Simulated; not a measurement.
# LaSn, r2SCAN: a self-consistent calculation at fixed positions

Program: an electronic-structure code (development build), plane waves with its own PAW datasets. The cell is a known structure type with other elements put in, at an estimated volume. It was generated, and needn't be a real material.

## Input

Lengths are in Å, energies in eV and positions fractional. Keys for the starting density, mixing and convergence are left out.

```yaml
crystal:
  lattice:
    - [0.0, 3.107388, 3.107388]
    - [3.107388, 0.0, 3.107388]
    - [3.107388, 3.107388, 0.0]
  atoms:
    - { symbol: La, position: [0.5, 0.5, 0.5] }
    - { symbol: Sn, position: [0.0, 0.0, 0.0] }
kpoints:
  mp_grid: { grid: [5, 5, 5], shift: [0.0, 0.0, 0.0] }
magnetization:
  spin_polarized: false
scf:
  occupations: { method: fermi_dirac }
  lower_state_search: "off"
hamiltonian:
  pseudopotentials: { kind: paw }
  xc: r2scan
basis:
  ecutwfc: 500
```

## Result

- Free energy: -12304.3709 eV per cell, -6152.1854 eV per atom (its zero depends on the PAW datasets)
- Energy extrapolated to zero smearing: -12304.3402 eV per cell
- Valence electrons: 25
- k-points at the start of the run: 10
- Spin: not polarised

Electrons near each atom are the smooth valence density's integral over a sphere (radii in Å: La 1.40, Sn 1.40). The spheres may overlap, only waves up to 11 Å⁻¹ are summed, and the values aren't ionic charges.

| Atom | Electrons |
|---|---|
| La 1 | 8.28 |
| Sn 2 | 12.48 |

Long-wave Fourier components of the smooth valence density, as the integral over the cell of the density times exp(-iG·r), in electrons:

| h k l | d, Å | Re | Im |
|---|---|---|---|
| 0 0 1 | 3.588 | 4.24 | 0.00 |
| 0 1 0 | 3.588 | 4.24 | 0.00 |
| 1 0 0 | 3.588 | 4.24 | 0.00 |
| 1 1 1 | 3.588 | 4.24 | 0.00 |
| 0 1 1 | 3.107 | 12.6 | 0.00 |
| 1 0 1 | 3.107 | 12.6 | 0.00 |
| 1 1 0 | 3.107 | 12.6 | 0.00 |
| 0 1 -1 | 2.197 | 7.81 | 0.00 |
| 1 0 -1 | 2.197 | 7.81 | 0.00 |
| 1 1 2 | 2.197 | 7.81 | 0.00 |
| 1 2 1 | 2.197 | 7.81 | 0.00 |
| 1 -1 0 | 2.197 | 7.81 | 0.00 |
| 2 1 1 | 2.197 | 7.81 | 0.00 |
| 0 1 2 | 1.874 | 3.63 | 0.00 |

This state isn't known to be the ground state.
